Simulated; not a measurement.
# Pr2B2Rh6, PBE: a self-consistent calculation at fixed positions

Program: an electronic-structure code (development build), plane waves with its own PAW datasets. The cell is disordered. It was generated, and needn't be a real material.

## Input

Lengths are in Å, energies in eV and positions fractional. Keys for the starting density, mixing and convergence are left out.

```yaml
crystal:
  lattice:
    - [5.466577, 0.106098, 0.414923]
    - [0.009313, 6.778712, 0.109862]
    - [0.449478, 0.916974, 4.613763]
  atoms:
    - { symbol: Pr, position: [0.095206, 0.479333, 0.422851] }
    - { symbol: Pr, position: [0.403098, 0.895806, 0.146581] }
    - { symbol: B, position: [0.093185, 0.756807, 0.710449] }
    - { symbol: B, position: [0.724066, 0.304846, 0.291188] }
    - { symbol: Rh, position: [0.462353, 0.62829, 0.687045] }
    - { symbol: Rh, position: [0.9534, 0.059036, 0.571425] }
    - { symbol: Rh, position: [0.402929, 0.140053, 0.572935] }
    - { symbol: Rh, position: [0.773778, 0.609605, 0.014881] }
    - { symbol: Rh, position: [0.093674, 0.233913, 0.996164] }
    - { symbol: Rh, position: [0.675667, 0.297079, 0.844127] }
kpoints:
  mp_grid: { grid: [4, 3, 4], shift: [0.5, 0.0, 0.0] }
magnetization:
  spin_polarized: false
scf:
  occupations: { method: fermi_dirac, width: 0.0189 }
  lower_state_search: "off"
hamiltonian:
  pseudopotentials: { kind: paw }
  xc: pbe
basis:
  ecutwfc: 420
```

## Result

- Free energy: -52598.0585 eV per cell, -5259.8058 eV per atom (its zero depends on the PAW datasets)
- Energy extrapolated to zero smearing: -52598.0458 eV per cell
- Valence electrons: 134
- k-points at the start of the run: 24
- Spin: not polarised

Electrons near each atom are the smooth valence density's integral over a sphere (radii in Å: Pr 1.40, B 1.15, Rh 1.40). The spheres may overlap, only waves up to 11 Å⁻¹ are summed, and the values aren't ionic charges.

| Atom | Electrons |
|---|---|
| Pr 1 | 10.69 |
| Pr 2 | 10.56 |
| B 3 | 2.73 |
| B 4 | 2.83 |
| Rh 5 | 16.35 |
| Rh 6 | 16.34 |
| Rh 7 | 16.47 |
| Rh 8 | 16.47 |
| Rh 9 | 16.38 |
| Rh 10 | 16.57 |

Long-wave Fourier components of the smooth valence density, as the integral over the cell of the density times exp(-iG·r), in electrons:

| h k l | d, Å | Re | Im |
|---|---|---|---|
| 0 1 0 | 6.628 | -4.17 | -21.3 |
| 1 0 0 | 5.401 | -2.75 | 1.75 |
| 0 0 1 | 4.551 | 1.51 | 24.3 |
| 1 -1 0 | 4.217 | 4.75 | -0.74 |
| 0 1 1 | 4.183 | -5.94 | -0.45 |
| 1 1 0 | 4.157 | 1.99 | -25.7 |
| 1 0 1 | 3.818 | -3.32 | 5.48 |
| 1 1 1 | 3.574 | -11.5 | -0.18 |
| 0 1 -1 | 3.432 | -22.3 | 3.31 |
| 0 2 0 | 3.314 | -7.78 | -29.0 |
| 1 0 -1 | 3.219 | 8.66 | 25.8 |
| 1 -1 1 | 3.095 | 0.71 | 0.68 |
| 1 -1 -1 | 3.092 | -0.92 | -16.4 |
| 0 2 1 | 2.994 | -4.24 | 2.80 |

This state isn't known to be the ground state. Spin polarisation was switched off, and a magnetic state may lie much lower.
